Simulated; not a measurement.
# LiBi, PBE: a self-consistent calculation at fixed positions

Program: an electronic-structure code (development build), plane waves with its own PAW datasets. The cell is a known structure type with other elements put in, at an estimated volume. It was generated, and needn't be a real material.

## Input

Lengths are in Å, energies in eV and positions fractional. Keys for the starting density, mixing and convergence are left out.

```yaml
crystal:
  lattice:
    - [3.426843, 0.0, 0.0]
    - [0.0, 3.426843, 0.0]
    - [0.0, 0.0, 3.426843]
  atoms:
    - { symbol: Li, position: [0.0, 0.0, 0.0] }
    - { symbol: Bi, position: [0.5, 0.5, 0.5] }
kpoints:
  mp_grid: { grid: [5, 5, 5], shift: [0.0, 0.0, 0.0] }
magnetization:
  spin_polarized: false
scf:
  occupations: { method: tetrahedron }
  lower_state_search: "off"
hamiltonian:
  pseudopotentials: { kind: paw }
  xc: pbe
basis:
  ecutwfc: 420
```

## Result

- Free energy: -12601.7643 eV per cell, -6300.8822 eV per atom (its zero depends on the PAW datasets)
- Valence electrons: 18
- k-points at the start of the run: 10
- Spin: not polarised

Electrons near each atom are the smooth valence density's integral over a sphere (radii in Å: Li 1.40, Bi 1.40). The spheres may overlap, only waves up to 11 Å⁻¹ are summed, and the values aren't ionic charges.

| Atom | Electrons |
|---|---|
| Li 1 | 2.77 |
| Bi 2 | 12.90 |

Long-wave Fourier components of the smooth valence density, as its integral over the cell times exp(-iG·r), in electrons:

| h k l | d, Å | Re | Im |
|---|---|---|---|
| 0 0 1 | 3.427 | -7.02 | 0.00 |
| 0 1 0 | 3.427 | -7.02 | 0.00 |
| 1 0 0 | 3.427 | -7.02 | 0.00 |
| 0 1 1 | 2.423 | 7.63 | 0.00 |
| 0 1 -1 | 2.423 | 7.63 | 0.00 |
| 1 0 1 | 2.423 | 7.63 | 0.00 |
| 1 0 -1 | 2.423 | 7.63 | 0.00 |
| 1 1 0 | 2.423 | 7.63 | 0.00 |
| 1 -1 0 | 2.423 | 7.63 | 0.00 |
| 1 1 1 | 1.978 | -2.79 | 0.00 |
| 1 1 -1 | 1.978 | -2.79 | 0.00 |
| 1 -1 1 | 1.978 | -2.79 | 0.00 |
| 1 -1 -1 | 1.978 | -2.79 | 0.00 |
| 0 0 2 | 1.713 | 4.51 | 0.00 |

This state isn't known to be the ground state.
